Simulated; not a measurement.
# Ca2F2Zn2Sb2, PBE0: a self-consistent calculation at fixed positions

Program: an electronic-structure code (development build), plane waves with its own PAW datasets. The cell is a known structure type with other elements put in, at an estimated volume. It was generated, and needn't be a real material.

## Input

Lengths are in Å, energies in eV and positions fractional. Keys for the starting density, mixing and convergence are left out.

```yaml
crystal:
  lattice:
    - [4.27273, 0.0, 0.0]
    - [0.0, 4.27273, 0.0]
    - [0.0, 0.0, 9.414003]
  atoms:
    - { symbol: Ca, position: [0.75, 0.75, 0.35079] }
    - { symbol: Ca, position: [0.25, 0.25, 0.64921] }
    - { symbol: F, position: [0.25, 0.75, 0.5] }
    - { symbol: F, position: [0.75, 0.25, 0.5] }
    - { symbol: Zn, position: [0.25, 0.75, 0.0] }
    - { symbol: Zn, position: [0.75, 0.25, 0.0] }
    - { symbol: Sb, position: [0.25, 0.25, 0.16604] }
    - { symbol: Sb, position: [0.75, 0.75, 0.83396] }
kpoints:
  mp_grid: { grid: [3, 3, 1], shift: [0, 0, 0] }
magnetization:
  spin_polarized: false
scf:
  occupations: { method: fermi_dirac, width: 0.0528 }
hamiltonian:
  pseudopotentials: { kind: paw }
  xc: pbe0
basis:
  ecutwfc: 420
```

## Result

The hybrid ran on the mesh above. Its free energy and density were then corrected to a 4×4×2 mesh, by adding the change that a PBE run showed between the two meshes.

- Free energy: -24874.2049 eV per cell, -3109.2756 eV per atom (its zero depends on the PAW datasets)
- Valence electrons: 88
- k-points at the start of the run: 3
- Spin: not polarised

Electrons near each atom are the smooth valence density's integral over a sphere (radii in Å: Ca 1.40, F 0.96, Zn 1.40, Sb 1.40). The spheres may overlap, only waves up to 11 Å⁻¹ are summed, and the values aren't ionic charges.

| Atom | Electrons |
|---|---|
| Ca 1 | 8.22 |
| Ca 2 | 8.22 |
| F 3 | 6.72 |
| F 4 | 6.72 |
| Zn 5 | 11.32 |
| Zn 6 | 11.32 |
| Sb 7 | 13.37 |
| Sb 8 | 13.37 |

Long-wave Fourier components of the smooth valence density, as its integral over the cell times exp(-iG·r), in electrons:

| h k l | d, Å | Re | Im |
|---|---|---|---|
| 0 0 1 | 9.414 | 12.6 | 0.00 |
| 0 0 2 | 4.707 | 17.0 | 0.00 |
| 0 1 1 | 3.891 | -8.01 | 0.00 |
| 0 1 -1 | 3.891 | 8.01 | 0.00 |
| 1 0 1 | 3.891 | -8.01 | 0.00 |
| 1 0 -1 | 3.891 | 8.01 | 0.00 |
| 0 1 2 | 3.164 | -27.2 | 0.00 |
| 0 1 -2 | 3.164 | 27.2 | 0.00 |
| 1 0 2 | 3.164 | -27.2 | 0.00 |
| 1 0 -2 | 3.164 | 27.2 | 0.00 |
| 0 0 3 | 3.138 | -1.70 | 0.00 |
| 1 1 0 | 3.021 | -1.01 | 0.00 |
| 1 -1 0 | 3.021 | 1.01 | 0.00 |
| 1 1 1 | 2.877 | 3.32 | 0.00 |

This state isn't known to be the ground state.
